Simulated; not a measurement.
# Cl6Ru2, LDA: a self-consistent calculation at fixed positions

Program: an electronic-structure code (development build), plane waves with its own PAW datasets. The cell is a known structure type with other elements put in, at an estimated volume. It was generated, and needn't be a real material.

## Input

Lengths are in Å, energies in eV and positions fractional. Keys for the starting density, mixing and convergence are left out.

```yaml
crystal:
  lattice:
    - [0.0, 6.691258, 0.0]
    - [5.831302, -3.345629, 0.0]
    - [-1.816577, 3.345629, -5.589138]
  atoms:
    - { symbol: Cl, position: [0.7369, 0.0, 0.0] }
    - { symbol: Cl, position: [0.2631, 0.0, 0.0] }
    - { symbol: Cl, position: [0.30765, 0.1744, 0.5591] }
    - { symbol: Cl, position: [0.69235, 0.8256, 0.4409] }
    - { symbol: Cl, position: [0.17873, 0.55276, 0.1953] }
    - { symbol: Cl, position: [0.82127, 0.44724, 0.8047] }
    - { symbol: Ru, position: [0.34131, 0.91264, 0.23002], spin: 2, spin_axis: [0.62099, -0.76809, -0.15623] }
    - { symbol: Ru, position: [0.65869, 0.08736, 0.76998], spin: 2, spin_axis: [-0.40399, -0.91332, -0.05135] }
kpoints:
  mp_grid: { grid: [4, 3, 3], shift: [0.5, 0.0, 0.0] }
magnetization:
  noncollinear: true
  spin_orbit: false
scf:
  occupations: { method: fermi_dirac, width: 0.1463 }
hamiltonian:
  pseudopotentials: { kind: paw }
  xc: lda
basis:
  ecutwfc: 420
```

## Result

- Free energy: -17780.1437 eV per cell, -2222.5180 eV per atom (its zero depends on the PAW datasets)
- Energy extrapolated to zero smearing: -17779.8272 eV per cell
- Valence electrons: 74
- k-points at the start of the run: 18
- Spin: spinor wavefunctions, with every site's spin moment under 0.01 μB

Electrons near each atom are the smooth valence density's integral over a sphere (radii in Å: Cl 1.28, Ru 1.40). The spheres may overlap, only waves up to 11 Å⁻¹ are summed, and the values aren't ionic charges.

| Atom | Electrons |
|---|---|
| Cl 1 | 6.33 |
| Cl 2 | 6.33 |
| Cl 3 | 6.35 |
| Cl 4 | 6.35 |
| Cl 5 | 6.37 |
| Cl 6 | 6.37 |
| Ru 7 | 15.78 |
| Ru 8 | 15.78 |

Long-wave Fourier components of the smooth valence density, as its integral over the cell times exp(-iG·r), in electrons:

| h k l | d, Å | Re | Im |
|---|---|---|---|
| 0 0 1 | 5.589 | 7.87 | 0.00 |
| 0 1 0 | 5.546 | 28.7 | 0.00 |
| 1 0 0 | 5.465 | -14.6 | 0.00 |
| 1 -1 1 | 5.465 | -14.6 | 0.00 |
| 1 0 1 | 4.797 | -24.3 | 0.00 |
| 1 -1 0 | 4.797 | -24.3 | 0.00 |
| 0 1 -1 | 4.736 | -14.5 | 0.00 |
| 0 1 1 | 3.441 | 20.5 | 0.00 |
| 1 0 -1 | 3.380 | 23.4 | 0.00 |
| 1 -1 2 | 3.380 | 23.4 | 0.00 |
| 1 1 0 | 3.361 | -10.0 | 0.00 |
| 1 -2 1 | 3.361 | -10.0 | 0.00 |
| 2 -1 1 | 3.346 | 28.7 | 0.00 |
| 1 0 2 | 2.918 | -6.62 | 0.00 |

This state isn't known to be the ground state.
